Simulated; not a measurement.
# Pd2HgGeSe4, LDA: a self-consistent calculation at fixed positions

Program: an electronic-structure code (development build), plane waves with its own PAW datasets. The cell is a known structure type with other elements put in, at an estimated volume. It was generated, and needn't be a real material.

## Input

Lengths are in Å, energies in eV and positions fractional. Keys for the starting density, mixing and convergence are left out.

```yaml
crystal:
  lattice:
    - [-3.7538629, 3.7538629, 3.17500117]
    - [3.7538629, -3.7538629, 3.17500117]
    - [3.7538629, 3.7538629, -3.17500117]
  atoms:
    - { symbol: Pd, position: [0.5, 0.0, 0.5], spin: 1, spin_axis: [1.0, 0.0, 0.0] }
    - { symbol: Pd, position: [0.0, 0.5, 0.5], spin: 1, spin_axis: [-0.5, 0.86602, 0.0] }
    - { symbol: Hg, position: [0.5, 0.5, 0.0] }
    - { symbol: Ge, position: [0.0, 0.0, 0.0] }
    - { symbol: Se, position: [0.40113, 0.40113, 0.35148] }
    - { symbol: Se, position: [0.59887, 0.95035, 0.0] }
    - { symbol: Se, position: [0.04965, 0.04965, 0.64852] }
    - { symbol: Se, position: [0.95035, 0.59887, 0.0] }
kpoints:
  mp_grid: { grid: [4, 4, 4], shift: [0.0, 0.0, 0.0] }
magnetization:
  noncollinear: true
  spin_orbit: false
scf:
  occupations: { method: methfessel_paxton, width: 0.038 }
hamiltonian:
  pseudopotentials: { kind: paw }
  xc: lda
basis:
  ecutwfc: 420
```

## Result

- Free energy: -52958.0009 eV per cell, -6619.7501 eV per atom (its zero depends on the PAW datasets)
- Energy extrapolated to zero smearing: -52958.0007 eV per cell
- Valence electrons: 134
- k-points at the start of the run: 13
- Spin: spinor wavefunctions, with every site's spin moment under 0.01 μB

Electrons near each atom are the smooth valence density's integral over a sphere (radii in Å: Pd 1.40, Hg 1.40, Ge 1.40, Se 1.40). The spheres may overlap, only waves up to 11 Å⁻¹ are summed, and the values aren't ionic charges.

| Atom | Electrons |
|---|---|
| Pd 1 | 16.91 |
| Pd 2 | 16.91 |
| Hg 3 | 18.83 |
| Ge 4 | 13.23 |
| Se 5 | 14.95 |
| Se 6 | 14.95 |
| Se 7 | 14.95 |
| Se 8 | 14.95 |

Long-wave Fourier components of the smooth valence density, as its integral over the cell times exp(-iG·r), in electrons:

| h k l | d, Å | Re | Im |
|---|---|---|---|
| 1 -1 0 | 5.309 | 9.19 | 0.00 |
| 0 0 1 | 5.309 | 9.19 | 0.00 |
| 0 1 0 | 4.848 | -0.93 | 0.00 |
| 0 1 -1 | 4.848 | -0.93 | 0.00 |
| 1 0 0 | 4.848 | -0.93 | 0.00 |
| 1 0 -1 | 4.848 | -0.93 | 0.00 |
| 1 -1 1 | 3.754 | 23.1 | 0.00 |
| 1 -1 -1 | 3.754 | 23.1 | 0.00 |
| 1 1 -1 | 3.175 | 4.42 | 0.00 |
| 1 0 -2 | 2.968 | -4.57 | 30.6 |
| 1 -2 0 | 2.968 | -4.57 | 30.6 |
| 2 -1 -1 | 2.968 | -4.57 | -30.6 |
| 0 1 1 | 2.968 | -4.57 | 30.6 |
| 0 1 -2 | 2.968 | -4.57 | 30.6 |

This state isn't known to be the ground state.
